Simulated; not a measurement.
# N2Cr4O8, a composed functional: a self-consistent calculation at fixed positions

Program: an electronic-structure code (development build), plane waves with its own PAW datasets. The cell is a known structure type with other elements put in, at an estimated volume. It was generated, and needn't be a real material.

## Input

Lengths are in Å, energies in eV and positions fractional. Keys for the starting density, mixing and convergence are left out.

```yaml
crystal:
  lattice:
    - [0.0, 4.01193097, 4.01193097]
    - [4.01193097, 0.0, 4.01193097]
    - [4.01193097, 4.01193097, 0.0]
  atoms:
    - { symbol: "N", position: [0.125, 0.125, 0.125] }
    - { symbol: "N", position: [0.875, 0.875, 0.875] }
    - { symbol: Cr, position: [0.5, 0.5, 0.5] }
    - { symbol: Cr, position: [0.0, 0.5, 0.5] }
    - { symbol: Cr, position: [0.5, 0.5, 0.0] }
    - { symbol: Cr, position: [0.5, 0.0, 0.5] }
    - { symbol: O, position: [0.2607, 0.2607, 0.2607] }
    - { symbol: O, position: [0.2821, 0.7393, 0.7393] }
    - { symbol: O, position: [0.2607, 0.2607, 0.7179] }
    - { symbol: O, position: [0.7393, 0.2821, 0.7393] }
    - { symbol: O, position: [0.7179, 0.2607, 0.2607] }
    - { symbol: O, position: [0.7393, 0.7393, 0.7393] }
    - { symbol: O, position: [0.2607, 0.7179, 0.2607] }
    - { symbol: O, position: [0.7393, 0.7393, 0.2821] }
kpoints:
  mp_grid: { grid: [4, 4, 4], shift: [0.0, 0.0, 0.0] }
magnetization:
  spin_polarized: false
scf:
  occupations: { method: fermi_dirac, width: 0.0199 }
  lower_state_search: "off"
hamiltonian:
  pseudopotentials: { kind: paw }
  xc: { exchange: r2scan, correlation: pbe }
basis:
  ecutwfc: 500
```

## Result

- Free energy: -18833.0817 eV per cell, -1345.2201 eV per atom (its zero depends on the PAW datasets)
- Energy extrapolated to zero smearing: -18833.0699 eV per cell
- Valence electrons: 114
- k-points at the start of the run: 8
- Spin: not polarised

Electrons near each atom are the smooth valence density's integral over a sphere (radii in Å: N 1.02, Cr 1.40, O 0.95). The spheres may overlap, only waves up to 11 Å⁻¹ are summed, and the values aren't ionic charges.

| Atom | Electrons |
|---|---|
| N 1 | 4.24 |
| N 2 | 4.24 |
| Cr 3 | 14.73 |
| Cr 4 | 14.73 |
| Cr 5 | 14.73 |
| Cr 6 | 14.73 |
| O 7 | 5.75 |
| O 8 | 5.75 |
| O 9 | 5.75 |
| O 10 | 5.75 |
| O 11 | 5.75 |
| O 12 | 5.75 |
| O 13 | 5.75 |
| O 14 | 5.75 |

Long-wave Fourier components of the smooth valence density, as its integral over the cell times exp(-iG·r), in electrons:

| h k l | d, Å | Re | Im |
|---|---|---|---|
| 0 0 1 | 4.633 | -21.4 | 0.00 |
| 0 1 0 | 4.633 | -21.4 | 0.00 |
| 1 0 0 | 4.633 | -21.4 | 0.00 |
| 1 1 1 | 4.633 | 21.4 | 0.00 |
| 0 1 -1 | 2.837 | 6.54 | 0.00 |
| 1 0 -1 | 2.837 | 6.54 | 0.00 |
| 1 1 2 | 2.837 | -6.54 | 0.00 |
| 1 2 1 | 2.837 | -6.54 | 0.00 |
| 1 -1 0 | 2.837 | 6.54 | 0.00 |
| 2 1 1 | 2.837 | -6.54 | 0.00 |
| 0 1 2 | 2.419 | -18.3 | 0.00 |
| 0 2 1 | 2.419 | -18.3 | 0.00 |
| 1 0 2 | 2.419 | -18.3 | 0.00 |
| 1 1 -1 | 2.419 | 18.3 | 0.00 |

This state isn't known to be the ground state.
